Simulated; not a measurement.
# IAs4Se6K, a composed functional: a self-consistent calculation at fixed positions

Program: an electronic-structure code (development build), plane waves with its own PAW datasets. The cell is a known structure type with other elements put in, at an estimated volume. It was generated, and needn't be a real material.

## Input

Lengths are in Å, energies in eV and positions fractional. Keys for the starting density, mixing and convergence are left out.

```yaml
crystal:
  lattice:
    - [3.021501, 5.233389, 0.0]
    - [-3.021501, 5.233389, 0.0]
    - [0.0, 0.0, 10.500147]
  atoms:
    - { symbol: I, position: [0.0, 0.0, 0.0] }
    - { symbol: As, position: [0.3333, 0.3334, 0.215] }
    - { symbol: As, position: [0.6666, 0.6667, 0.215] }
    - { symbol: As, position: [0.3333, 0.3334, 0.785] }
    - { symbol: As, position: [0.6667, 0.6667, 0.785] }
    - { symbol: Se, position: [0.5, 0.5, 0.323] }
    - { symbol: Se, position: [0.5, 0.0, 0.323] }
    - { symbol: Se, position: [0.0, 0.5, 0.323] }
    - { symbol: Se, position: [0.0, 0.5, 0.677] }
    - { symbol: Se, position: [0.5, 0.0, 0.677] }
    - { symbol: Se, position: [0.5, 0.5, 0.677] }
    - { symbol: K, position: [0.0, 0.0, 0.5] }
kpoints:
  mp_grid: { grid: [4, 4, 2], shift: [0.0, 0.0, 0.0] }
magnetization:
  spin_polarized: false
scf:
  occupations: { method: gaussian, width: 0.2566 }
  lower_state_search: "off"
hamiltonian:
  pseudopotentials: { kind: paw }
  xc: { exchange: pbe, correlation: pbe }
basis:
  ecutwfc: 420
```

## Result

- Free energy: -61279.6251 eV per cell, -5106.6354 eV per atom (its zero depends on the PAW datasets)
- Energy extrapolated to zero smearing: -61279.6109 eV per cell
- Valence electrons: 182
- k-points at the start of the run: 14
- Spin: not polarised

Electrons near each atom are the smooth valence density's integral over a sphere (radii in Å: I 1.40, As 1.40, Se 1.40, K 1.40). The spheres may overlap, only waves up to 11 Å⁻¹ are summed, and the values aren't ionic charges.

| Atom | Electrons |
|---|---|
| I 1 | 15.02 |
| As 2 | 15.10 |
| As 3 | 15.10 |
| As 4 | 15.10 |
| As 5 | 15.10 |
| Se 6 | 15.76 |
| Se 7 | 15.76 |
| Se 8 | 15.76 |
| Se 9 | 15.76 |
| Se 10 | 15.76 |
| Se 11 | 15.76 |
| K 12 | 7.82 |

Long-wave Fourier components of the smooth valence density, as its integral over the cell times exp(-iG·r), in electrons:

| h k l | d, Å | Re | Im |
|---|---|---|---|
| 0 0 1 | 10.500 | -20.4 | 0.00 |
| 0 0 2 | 5.250 | -75.4 | 0.00 |
| 0 1 0 | 5.233 | -32.0 | 0.01 |
| 1 0 0 | 5.233 | -32.0 | 0.00 |
| 1 1 0 | 5.233 | -32.0 | 0.00 |
| 0 1 1 | 4.684 | 13.2 | 0.00 |
| 0 1 -1 | 4.684 | 13.2 | 0.00 |
| 1 0 1 | 4.684 | 13.2 | 0.01 |
| 1 0 -1 | 4.684 | 13.2 | -0.01 |
| 1 1 1 | 4.684 | 13.2 | -0.01 |
| 1 1 -1 | 4.684 | 13.2 | 0.01 |
| 0 1 2 | 3.707 | 53.0 | -0.01 |
| 0 1 -2 | 3.707 | 53.0 | -0.01 |
| 1 0 2 | 3.707 | 53.0 | 0.01 |

This state isn't known to be the ground state.
